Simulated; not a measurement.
# Si2La2, HSE06: a self-consistent calculation at fixed positions

Program: an electronic-structure code (development build), plane waves with its own PAW datasets. The cell is a known structure type with other elements put in, then strained and with its atoms displaced. It was generated, and needn't be a real material.

## Input

Lengths are in Å, energies in eV and positions fractional. Keys for the starting density, mixing and convergence are left out.

```yaml
crystal:
  lattice:
    - [4.455303, 0.082403, 0.029786]
    - [2.122358, -5.641105, 0.026716]
    - [-0.028172, 0.008752, -4.35088]
  atoms:
    - { symbol: Si, position: [0.404441, 0.167557, 0.796327] }
    - { symbol: Si, position: [0.568868, 0.852559, 0.284783] }
    - { symbol: La, position: [0.110249, 0.705212, 0.740547] }
    - { symbol: La, position: [0.887537, 0.257763, 0.221658] }
kpoints:
  mp_grid: { grid: [3, 2, 3], shift: [0, 0, 0] }
magnetization:
  spin_polarized: false
scf:
  occupations: { method: cold, width: 0.2468 }
hamiltonian:
  pseudopotentials: { kind: paw }
  xc: hse06
basis:
  ecutwfc: 420
```

## Result

The hybrid ran on the mesh above. Its free energy and density were then corrected to a 4×3×4 mesh, by adding the change that a PBE run showed between the two meshes.

- Free energy: -13784.1501 eV per cell, -3446.0375 eV per atom (its zero depends on the PAW datasets)
- Valence electrons: 30
- k-points at the start of the run: 10
- Spin: not polarised

Electrons near each atom are the smooth valence density's integral over a sphere (radii in Å: Si 1.40, La 1.40). The spheres may overlap, only waves up to 11 Å⁻¹ are summed, and the values aren't ionic charges.

| Atom | Electrons |
|---|---|
| Si 1 | 3.20 |
| Si 2 | 3.15 |
| La 3 | 8.16 |
| La 4 | 8.20 |

Long-wave Fourier components of the smooth valence density, as its integral over the cell times exp(-iG·r), in electrons:

| h k l | d, Å | Re | Im |
|---|---|---|---|
| 0 1 0 | 5.679 | 0.56 | -0.53 |
| 0 0 1 | 4.351 | 0.93 | 0.00 |
| 1 0 0 | 4.199 | 5.87 | -0.26 |
| 1 1 0 | 4.094 | 2.54 | 0.71 |
| 0 1 -1 | 3.461 | 7.03 | -0.56 |
| 0 1 1 | 3.446 | -6.89 | -3.17 |
| 1 0 -1 | 3.038 | -5.88 | 0.10 |
| 1 0 1 | 3.005 | 6.35 | 0.46 |
| 1 1 -1 | 3.002 | 7.83 | 0.31 |
| 1 1 1 | 2.961 | -7.13 | -1.26 |
| 1 -1 0 | 2.939 | -5.69 | 0.64 |
| 0 2 0 | 2.840 | -7.50 | -1.44 |
| 1 2 0 | 2.833 | -6.52 | -1.58 |
| 1 -1 -1 | 2.441 | -4.17 | 0.47 |

This state isn't known to be the ground state.
